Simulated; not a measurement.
# Si2S2Lu2, PBE with spin-orbit coupling: a self-consistent calculation at fixed positions

Program: an electronic-structure code (development build), plane waves with its own PAW datasets. The cell is a known structure type with other elements put in, then strained and with its atoms displaced. It was generated, and needn't be a real material.

## Input

Lengths are in Å, energies in eV and positions fractional. Keys for the starting density, mixing and convergence are left out.

```yaml
crystal:
  lattice:
    - [3.704171, -0.031959, 0.020341]
    - [-0.031959, 3.557703, -0.001006]
    - [0.04623, -0.002286, 8.393426]
  atoms:
    - { symbol: Si, position: [0.985069, 0.993401, 0.996657] }
    - { symbol: Si, position: [0.53278, 0.481459, 0.005823] }
    - { symbol: S, position: [0.012769, 0.495612, 0.608493] }
    - { symbol: S, position: [0.498163, 0.011877, 0.376839] }
    - { symbol: Lu, position: [2.4e-05, 0.484139, 0.270317] }
    - { symbol: Lu, position: [0.4887, 0.014351, 0.727903] }
kpoints:
  mp_grid: { grid: [5, 5, 2], shift: [0.0, 0.0, 0.5] }
magnetization:
  noncollinear: true
  spin_orbit: true
scf:
  occupations: { method: fermi_dirac }
hamiltonian:
  pseudopotentials: { kind: paw_fr }
  xc: pbe
basis:
  ecutwfc: 420
```

## Result

- Free energy: -32581.6546 eV per cell, -5430.2758 eV per atom (its zero depends on the PAW datasets)
- Energy extrapolated to zero smearing: -32581.6119 eV per cell
- Valence electrons: 70
- k-points at the start of the run: 25
- Spin: spinor wavefunctions, with every site's spin moment under 0.01 μB

Electrons near each atom are the smooth valence density's integral over a sphere (radii in Å: Si 1.40, S 1.32, Lu 1.40). The spheres may overlap, only waves up to 11 Å⁻¹ are summed, and the values aren't ionic charges.

| Atom | Electrons |
|---|---|
| Si 1 | 3.44 |
| Si 2 | 3.44 |
| S 3 | 5.41 |
| S 4 | 5.43 |
| Lu 5 | 23.00 |
| Lu 6 | 22.94 |

Long-wave Fourier components of the smooth valence density, as its integral over the cell times exp(-iG·r), in electrons:

| h k l | d, Å | Re | Im |
|---|---|---|---|
| 0 0 1 | 8.393 | -7.53 | -0.47 |
| 0 0 2 | 4.197 | -33.8 | -0.41 |
| 1 0 0 | 3.704 | 0.09 | -1.15 |
| 0 1 0 | 3.557 | 0.00 | -4.07 |
| 1 0 1 | 3.402 | 1.48 | -31.1 |
| 1 0 -1 | 3.375 | -1.41 | 32.8 |
| 0 1 -1 | 3.276 | 0.29 | -31.0 |
| 0 1 1 | 3.275 | -0.28 | 32.2 |
| 0 0 3 | 2.798 | 17.0 | 0.56 |
| 1 0 2 | 2.792 | -0.17 | 5.43 |
| 1 0 -2 | 2.762 | 0.76 | -2.76 |
| 0 1 -2 | 2.714 | -0.42 | 6.87 |
| 0 1 2 | 2.713 | -0.19 | -1.11 |
| 1 -1 0 | 2.588 | -33.7 | -1.08 |

This state isn't known to be the ground state.
